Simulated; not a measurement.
# K2Au2S2, PBE: a self-consistent calculation at fixed positions

Program: an electronic-structure code (development build), plane waves with its own PAW datasets. The cell matches entry 1510204 of the Crystallography Open Database, at 1.032 times its volume per atom.

## Input

Lengths are in Å, energies in eV and positions fractional. Keys for the starting density, mixing and convergence are left out.

```yaml
crystal:
  lattice:
    - [3.184732, 3.96576, 0.0]
    - [3.184732, -3.96576, 0.0]
    - [0.0, 0.0, -6.587708]
  atoms:
    - { symbol: K, position: [0.373, 0.627, 0.75] }
    - { symbol: K, position: [0.627, 0.373, 0.25] }
    - { symbol: Au, position: [0.0, 0.0, 0.0] }
    - { symbol: Au, position: [0.0, 0.0, 0.5] }
    - { symbol: S, position: [0.792, 0.208, 0.75] }
    - { symbol: S, position: [0.208, 0.792, 0.25] }
kpoints:
  mp_grid: { grid: [4, 4, 3], shift: [0.5, 0.5, 0.5] }
magnetization:
  spin_polarized: false
scf:
  occupations: { method: fermi_dirac }
  lower_state_search: "off"
hamiltonian:
  pseudopotentials: { kind: paw }
  xc: pbe
basis:
  ecutwfc: 420
```

## Result

- Free energy: -31182.9802 eV per cell, -5197.1634 eV per atom (its zero depends on the PAW datasets)
- Energy extrapolated to zero smearing: -31182.9802 eV per cell
- Valence electrons: 68
- k-points at the start of the run: 12
- Spin: not polarised

Electrons near each atom are the smooth valence density's integral over a sphere (radii in Å: K 1.40, Au 1.40, S 1.32). The spheres may overlap, only waves up to 11 Å⁻¹ are summed, and the values aren't ionic charges.

| Atom | Electrons |
|---|---|
| K 1 | 7.83 |
| K 2 | 7.83 |
| Au 3 | 17.94 |
| Au 4 | 17.94 |
| S 5 | 5.44 |
| S 6 | 5.44 |

Long-wave Fourier components of the smooth valence density, as its integral over the cell times exp(-iG·r), in electrons:

| h k l | d, Å | Re | Im |
|---|---|---|---|
| 0 1 0 | 4.966 | 24.2 | 0.00 |
| 1 0 0 | 4.966 | 24.2 | 0.00 |
| 1 -1 0 | 3.966 | 21.4 | 0.00 |
| 0 1 1 | 3.966 | -1.53 | 0.00 |
| 0 1 -1 | 3.966 | 1.53 | 0.00 |
| 1 0 1 | 3.966 | 1.53 | 0.00 |
| 1 0 -1 | 3.966 | -1.53 | 0.00 |
| 1 -1 1 | 3.398 | -14.3 | 0.00 |
| 1 -1 -1 | 3.398 | 14.3 | 0.00 |
| 0 0 2 | 3.294 | 8.09 | 0.00 |
| 1 1 0 | 3.185 | 40.6 | 0.00 |
| 0 1 2 | 2.745 | 27.0 | 0.00 |
| 0 1 -2 | 2.745 | 27.0 | 0.00 |
| 1 0 2 | 2.745 | 27.0 | 0.00 |

This state isn't known to be the ground state.
